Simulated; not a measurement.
# SAg3, CAM-B3LYP: a self-consistent calculation at fixed positions

Program: an electronic-structure code (development build), plane waves with its own PAW datasets. The system is an isolated atom, molecule or cluster in a periodic box.

## Input

Lengths are in Å, energies in eV and positions fractional. Keys for the starting density, mixing and convergence are left out.

```yaml
crystal:
  lattice:
    - [15.188985, 0.0, 0.0]
    - [0.0, 14.692542, 0.0]
    - [0.0, 0.0, 13.370885]
  atoms:
    - { symbol: S, position: [0.567451077, 0.418107742, 0.570580047] }
    - { symbol: Ag, position: [0.632780702, 0.620372818, 0.582848225] }
    - { symbol: Ag, position: [0.367219298, 0.379627182, 0.537892927] }
    - { symbol: Ag, position: [0.453079123, 0.579573588, 0.417151775] }
kpoints:
  mp_grid: { grid: [1, 1, 1], shift: [0, 0, 0] }
magnetization:
  spin_polarized: false
scf:
  occupations: { method: methfessel_paxton, width: 0.03 }
hamiltonian:
  pseudopotentials: { kind: paw }
  xc: cam_b3lyp
total_charge: 1
basis:
  ecutwfc: 420
```

## Result

- Free energy: -23723.7251 eV per cell, -5930.9313 eV per atom (its zero depends on the PAW datasets)
- Valence electrons: 62
- k-points at the start of the run: 1
- Spin: not polarised

Electrons near each atom are the smooth valence density's integral over a sphere (radii in Å: S 1.32, Ag 1.40). The spheres may overlap, only waves up to 11 Å⁻¹ are summed, and the values aren't ionic charges.

| Atom | Electrons |
|---|---|
| S 1 | 4.82 |
| Ag 2 | 17.66 |
| Ag 3 | 17.66 |
| Ag 4 | 17.67 |

Long-wave Fourier components of the smooth valence density, as its integral over the cell times exp(-iG·r), in electrons:

| h k l | d, Å | Re | Im |
|---|---|---|---|
| 1 0 0 | 15.189 | -47.7 | -2.77 |
| 0 1 0 | 14.693 | -48.0 | 5.72 |
| 0 0 1 | 13.371 | -54.7 | 6.86 |
| 1 1 0 | 10.560 | 23.0 | -3.12 |
| 1 -1 0 | 10.560 | 51.9 | 8.01 |
| 1 0 1 | 10.036 | 34.9 | 1.07 |
| 1 0 -1 | 10.036 | 48.8 | 6.31 |
| 0 1 1 | 9.889 | 44.4 | -7.51 |
| 0 1 -1 | 9.889 | 40.0 | 0.35 |
| 1 1 1 | 8.287 | -17.0 | -5.45 |
| 1 1 -1 | 8.287 | -22.2 | 7.13 |
| 1 -1 1 | 8.287 | -37.6 | 1.23 |
| 1 -1 -1 | 8.287 | -54.4 | -15.1 |
| 2 0 0 | 7.595 | 15.1 | 5.54 |

This state isn't known to be the ground state.
